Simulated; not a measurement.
# Cd2CaSb2, r2SCAN: a self-consistent calculation at fixed positions

Program: an electronic-structure code (development build), plane waves with its own PAW datasets. The cell is a known structure type with other elements put in, at an estimated volume. It was generated, and needn't be a real material.

## Input

Lengths are in Å, energies in eV and positions fractional. Keys for the starting density, mixing and convergence are left out.

```yaml
crystal:
  lattice:
    - [4.759402, 0.0, 0.0]
    - [-2.379701, 4.121765, 0.0]
    - [0.0, 0.0, 7.99914]
  atoms:
    - { symbol: Cd, position: [0.3333, 0.6667, 0.6307] }
    - { symbol: Cd, position: [0.6667, 0.3333, 0.3693] }
    - { symbol: Ca, position: [0.0, 0.0, 0.0] }
    - { symbol: Sb, position: [0.3333, 0.6667, 0.2571] }
    - { symbol: Sb, position: [0.6667, 0.3333, 0.7429] }
kpoints:
  mp_grid: { grid: [5, 5, 3], shift: [0.0, 0.0, 0.5] }
magnetization:
  spin_polarized: false
scf:
  occupations: { method: methfessel_paxton, width: 0.0936 }
  lower_state_search: "off"
hamiltonian:
  pseudopotentials: { kind: paw }
  xc: r2scan
basis:
  ecutwfc: 500
```

## Result

- Free energy: -31359.0409 eV per cell, -6271.8082 eV per atom (its zero depends on the PAW datasets)
- Energy extrapolated to zero smearing: -31359.0409 eV per cell
- Valence electrons: 80
- k-points at the start of the run: 24
- Spin: not polarised

Electrons near each atom are the smooth valence density's integral over a sphere (radii in Å: Cd 1.40, Ca 1.40, Sb 1.40). The spheres may overlap, only waves up to 11 Å⁻¹ are summed, and the values aren't ionic charges.

| Atom | Electrons |
|---|---|
| Cd 1 | 18.67 |
| Cd 2 | 18.67 |
| Ca 3 | 8.25 |
| Sb 4 | 13.20 |
| Sb 5 | 13.20 |

Long-wave Fourier components of the smooth valence density, as its integral over the cell times exp(-iG·r), in electrons:

| h k l | d, Å | Re | Im |
|---|---|---|---|
| 0 0 1 | 7.999 | -17.9 | 0.00 |
| 0 1 0 | 4.122 | -20.2 | 0.00 |
| 1 0 0 | 4.122 | -20.2 | 0.00 |
| 1 -1 0 | 4.122 | -20.2 | 0.00 |
| 0 0 2 | 4.000 | -17.3 | 0.00 |
| 0 1 1 | 3.664 | 15.9 | 0.00 |
| 0 1 -1 | 3.664 | 18.3 | 0.00 |
| 1 0 1 | 3.664 | 18.3 | 0.00 |
| 1 0 -1 | 3.664 | 15.9 | 0.00 |
| 1 -1 1 | 3.664 | 15.9 | 0.00 |
| 1 -1 -1 | 3.664 | 18.3 | 0.00 |
| 0 1 2 | 2.870 | 36.0 | 0.00 |
| 0 1 -2 | 2.870 | -6.44 | 0.00 |
| 1 0 2 | 2.870 | -6.44 | 0.00 |

This state isn't known to be the ground state.
